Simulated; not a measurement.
# CoSb, PBE with spin-orbit coupling: a self-consistent calculation at fixed positions

Program: an electronic-structure code (development build), plane waves with its own PAW datasets. The cell is a known structure type with other elements put in, then strained and with its atoms displaced. It was generated, and needn't be a real material.

## Input

Lengths are in Å, energies in eV and positions fractional. Keys for the starting density, mixing and convergence are left out.

```yaml
crystal:
  lattice:
    - [-0.078745, 2.884886, 2.953863]
    - [2.895861, -0.042554, 2.917672]
    - [2.935584, 2.888417, -0.082277]
  atoms:
    - { symbol: Co, position: [0.955963, 0.055333, 0.964709] }
    - { symbol: Sb, position: [0.484629, 0.560082, 0.480761] }
kpoints:
  mp_grid: { grid: [5, 5, 5], shift: [0.0, 0.5, 0.0] }
magnetization:
  noncollinear: true
  spin_orbit: true
scf:
  occupations: { method: fermi_dirac }
hamiltonian:
  pseudopotentials: { kind: paw_fr }
  xc: pbe
basis:
  ecutwfc: 420
```

## Result

- Free energy: -11611.5918 eV per cell, -5805.7959 eV per atom (its zero depends on the PAW datasets)
- Energy extrapolated to zero smearing: -11611.5166 eV per cell
- Valence electrons: 32
- k-points at the start of the run: 63
- Spin: spinor wavefunctions, with every site's spin moment under 0.01 μB

Electrons near each atom are the smooth valence density's integral over a sphere (radii in Å: Co 1.39, Sb 1.40). The spheres may overlap, only waves up to 11 Å⁻¹ are summed, and the values aren't ionic charges.

| Atom | Electrons |
|---|---|
| Co 1 | 16.10 |
| Sb 2 | 12.90 |

Long-wave Fourier components of the smooth valence density, as the integral over the cell of the density times exp(-iG·r), in electrons:

| h k l | d, Å | Re | Im |
|---|---|---|---|
| 0 0 1 | 3.449 | 3.33 | 1.78 |
| 1 0 0 | 3.443 | 3.12 | 2.74 |
| 0 1 0 | 3.389 | 3.50 | -0.96 |
| 1 1 1 | 3.324 | 3.60 | 3.55 |
| 1 1 0 | 2.975 | 20.8 | -3.29 |
| 0 1 1 | 2.953 | 20.7 | -3.75 |
| 1 0 1 | 2.908 | 19.2 | 7.77 |
| 1 0 -1 | 2.139 | 16.5 | 0.41 |
| 0 1 -1 | 2.096 | 13.8 | -8.35 |
| 1 -1 0 | 2.086 | 13.5 | 8.63 |
| 2 1 1 | 2.063 | 15.0 | 3.73 |
| 1 1 2 | 2.058 | 15.2 | 3.36 |
| 1 2 1 | 2.055 | 14.9 | -5.02 |
| 1 1 -1 | 1.815 | 3.64 | -0.56 |

A later search on this cell and these settings reached a state 85 meV per atom lower, so the state above isn't the ground state.
